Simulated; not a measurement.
# N4Be4Ca2Pd, a composed functional: a self-consistent calculation at fixed positions

Program: an electronic-structure code (development build), plane waves with its own PAW datasets. The cell is a crystal's, with a point defect. It was generated, and needn't be a real material.

## Input

Lengths are in Å, energies in eV and positions fractional. Keys for the starting density, mixing and convergence are left out.

```yaml
crystal:
  lattice:
    - [-2.882446, 2.879718, 3.568054]
    - [2.875331, -2.872168, 3.556199]
    - [2.882743, 2.872465, -3.561951]
  atoms:
    - { symbol: "N", position: [0.339569, 0.843938, 0.168144] }
    - { symbol: "N", position: [0.821527, 0.682366, 0.50989] }
    - { symbol: "N", position: [0.684247, 0.181615, 0.864904] }
    - { symbol: "N", position: [0.164818, 0.330236, 0.512503] }
    - { symbol: Be, position: [0.878897, 0.389849, 0.268602] }
    - { symbol: Be, position: [0.401691, 0.142662, 0.52903] }
    - { symbol: Be, position: [0.116111, 0.618104, 0.753068] }
    - { symbol: Be, position: [0.617114, 0.879991, 0.504623] }
    - { symbol: Ca, position: [0.244414, 0.256815, 0.003033] }
    - { symbol: Ca, position: [0.751055, 0.767538, 0.015387] }
    - { symbol: Pd, position: [0.225053, 0.73225, 0.541071] }
kpoints:
  mp_grid: { grid: [4, 4, 5], shift: [0.5, 0.0, 0.0] }
magnetization:
  spin_polarized: false
scf:
  occupations: { method: gaussian, width: 0.0149 }
  lower_state_search: "off"
hamiltonian:
  pseudopotentials: { kind: paw }
  xc: { exchange: r2scan, correlation: pbe }
basis:
  ecutwfc: 500
```

## Result

- Free energy: -12549.5537 eV per cell, -1140.8685 eV per atom (its zero depends on the PAW datasets)
- Energy extrapolated to zero smearing: -12549.5537 eV per cell
- Valence electrons: 66
- k-points at the start of the run: 40
- Spin: not polarised

Electrons near each atom are the smooth valence density's integral over a sphere (radii in Å: N 1.02, Be 1.31, Ca 1.40, Pd 1.40). The spheres may overlap, only waves up to 11 Å⁻¹ are summed, and the values aren't ionic charges.

| Atom | Electrons |
|---|---|
| N 1 | 5.00 |
| N 2 | 5.08 |
| N 3 | 5.04 |
| N 4 | 5.08 |
| Be 5 | 4.48 |
| Be 6 | 3.38 |
| Be 7 | 4.78 |
| Be 8 | 3.70 |
| Ca 9 | 8.48 |
| Ca 10 | 8.49 |
| Pd 11 | 18.24 |

Long-wave Fourier components of the smooth valence density, as its integral over the cell times exp(-iG·r), in electrons:

| h k l | d, Å | Re | Im |
|---|---|---|---|
| 1 0 -1 | 4.483 | -6.43 | 13.0 |
| 1 0 0 | 4.480 | 2.56 | -14.0 |
| 0 1 0 | 4.474 | -0.97 | 14.4 |
| 0 1 -1 | 4.471 | 5.27 | -13.7 |
| 0 0 1 | 4.070 | -5.36 | 3.08 |
| 1 -1 0 | 4.069 | -5.97 | 0.93 |
| 1 1 -1 | 3.562 | -4.99 | -6.32 |
| 1 -1 -1 | 2.879 | 13.9 | 3.95 |
| 1 -1 1 | 2.876 | 14.0 | -1.71 |
| 2 0 -1 | 2.684 | -5.06 | 5.85 |
| 1 1 0 | 2.680 | -3.66 | 2.90 |
| 1 1 -2 | 2.680 | -5.78 | 6.09 |
| 0 2 -1 | 2.676 | -3.98 | 6.41 |
| 2 -1 -1 | 2.423 | -3.36 | -9.75 |

This state isn't known to be the ground state.
